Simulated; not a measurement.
# Rb4CdAs2, PBE with spin-orbit coupling: a self-consistent calculation at fixed positions

Program: an electronic-structure code (development build), plane waves with its own PAW datasets. The cell is a known structure type with other elements put in, then strained and with its atoms displaced. It was generated, and needn't be a real material.

## Input

Lengths are in Å, energies in eV and positions fractional. Keys for the starting density, mixing and convergence are left out.

```yaml
crystal:
  lattice:
    - [6.053515, 0.0516, -0.047062]
    - [-2.98207, 5.194456, 0.0886]
    - [-3.086886, 1.834063, 9.951618]
  atoms:
    - { symbol: Rb, position: [0.22354, 0.825754, 0.62687] }
    - { symbol: Rb, position: [0.781694, 0.195067, 0.38029] }
    - { symbol: Rb, position: [0.375386, 0.620024, 0.175482] }
    - { symbol: Rb, position: [0.602197, 0.422544, 0.817005] }
    - { symbol: Cd, position: [0.01493, 0.997434, 0.00765] }
    - { symbol: As, position: [0.054444, 0.899611, 0.254281] }
    - { symbol: As, position: [0.923016, 0.099059, 0.730839] }
kpoints:
  mp_grid: { grid: [4, 4, 2], shift: [0.5, 0.5, 0.5] }
magnetization:
  noncollinear: true
  spin_orbit: true
scf:
  occupations: { method: fermi_dirac }
hamiltonian:
  pseudopotentials: { kind: paw_fr }
  xc: pbe
basis:
  ecutwfc: 420
```

## Result

- Free energy: -31043.7273 eV per cell, -4434.8182 eV per atom (its zero depends on the PAW datasets)
- Energy extrapolated to zero smearing: -31043.7241 eV per cell
- Valence electrons: 86
- k-points at the start of the run: 16
- Spin: spinor wavefunctions, with every site's spin moment under 0.01 μB

Electrons near each atom are the smooth valence density's integral over a sphere (radii in Å: Rb 1.40, Cd 1.40, As 1.40). The spheres may overlap, only waves up to 11 Å⁻¹ are summed, and the values aren't ionic charges.

| Atom | Electrons |
|---|---|
| Rb 1 | 7.46 |
| Rb 2 | 7.46 |
| Rb 3 | 7.46 |
| Rb 4 | 7.46 |
| Cd 5 | 18.77 |
| As 6 | 13.99 |
| As 7 | 13.89 |

Long-wave Fourier components of the smooth valence density, as its integral over the cell times exp(-iG·r), in electrons:

| h k l | d, Å | Re | Im |
|---|---|---|---|
| 0 0 1 | 9.903 | 12.4 | -0.56 |
| 1 0 0 | 5.193 | 33.7 | -0.64 |
| 1 -1 -1 | 5.141 | 31.4 | -2.29 |
| 0 1 0 | 5.118 | 33.1 | 1.43 |
| 1 0 -1 | 4.973 | 18.5 | -0.47 |
| 0 1 1 | 4.962 | 21.0 | 0.95 |
| 0 0 2 | 4.952 | -16.8 | -4.47 |
| 1 -1 0 | 4.866 | 22.2 | -0.90 |
| 1 -1 -2 | 4.311 | -3.50 | -0.86 |
| 1 0 1 | 4.299 | 0.39 | -4.88 |
| 0 1 -1 | 4.221 | -5.63 | 3.11 |
| 0 1 2 | 3.970 | 15.5 | -5.33 |
| 1 0 -2 | 3.947 | 14.6 | 1.11 |
| 1 -1 1 | 3.863 | 15.5 | -2.13 |

This state isn't known to be the ground state.
